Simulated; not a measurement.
# As2Na6, PBE: a self-consistent calculation at fixed positions

Program: an electronic-structure code (development build), plane waves with its own PAW datasets. The cell is a slab in vacuum. It was generated, and needn't be a real material.

## Input

Lengths are in Å, energies in eV and positions fractional. Keys for the starting density, mixing and convergence are left out.

```yaml
crystal:
  lattice:
    - [9.251393, 0.0, 0.0]
    - [-0.002264, 5.23771, 0.0]
    - [0.0, 0.0, 21.83428824]
  atoms:
    - { symbol: As, position: [0.255715, 0.920326, 0.56654524] }
    - { symbol: As, position: [0.741917, 0.410098, 0.49499448] }
    - { symbol: Na, position: [0.243589, 0.906032, 0.43413191] }
    - { symbol: Na, position: [0.762773, 0.89851, 0.43014025] }
    - { symbol: Na, position: [0.585323, 0.914575, 0.56981626] }
    - { symbol: Na, position: [0.074875, 0.407349, 0.49680397] }
    - { symbol: Na, position: [0.91418, 0.931463, 0.56985976] }
    - { symbol: Na, position: [0.420368, 0.412129, 0.49559815] }
kpoints:
  mp_grid: { grid: [2, 4, 1], shift: [0.0, 0.5, 0.0] }
magnetization:
  spin_polarized: false
scf:
  occupations: { method: fermi_dirac }
hamiltonian:
  pseudopotentials: { kind: paw }
  xc: pbe
basis:
  ecutwfc: 420
```

## Result

- Free energy: -18631.0673 eV per cell, -2328.8834 eV per atom (its zero depends on the PAW datasets)
- Energy extrapolated to zero smearing: -18631.0328 eV per cell
- Valence electrons: 84
- k-points at the start of the run: 4
- Spin: not polarised

Electrons near each atom are the smooth valence density's integral over a sphere (radii in Å: As 1.40, Na 1.40). The spheres may overlap, only waves up to 11 Å⁻¹ are summed, and the values aren't ionic charges.

| Atom | Electrons |
|---|---|
| As 1 | 13.75 |
| As 2 | 13.83 |
| Na 3 | 8.25 |
| Na 4 | 8.22 |
| Na 5 | 8.20 |
| Na 6 | 8.23 |
| Na 7 | 8.19 |
| Na 8 | 8.24 |

Long-wave Fourier components of the smooth valence density, as the integral over the cell of the density times exp(-iG·r), in electrons:

| h k l | d, Å | Re | Im |
|---|---|---|---|
| 0 0 1 | 21.834 | -78.8 | 5.46 |
| 0 0 2 | 10.917 | 64.4 | -9.47 |
| 1 0 0 | 9.251 | -0.13 | 0.69 |
| 1 0 1 | 8.518 | 2.96 | -1.63 |
| 1 0 -1 | 8.518 | -2.61 | -0.51 |
| 0 0 3 | 7.278 | -44.3 | 11.1 |
| 1 0 2 | 7.058 | -5.18 | 3.04 |
| 1 0 -2 | 7.058 | 4.60 | 1.08 |
| 1 0 3 | 5.720 | 6.31 | -4.49 |
| 1 0 -3 | 5.720 | -5.42 | -2.15 |
| 0 0 4 | 5.459 | 23.0 | -9.93 |
| 0 1 0 | 5.238 | 13.5 | 6.93 |
| 0 1 1 | 5.093 | -12.5 | 0.95 |
| 0 1 -1 | 5.093 | -7.79 | -10.8 |

This state isn't known to be the ground state.
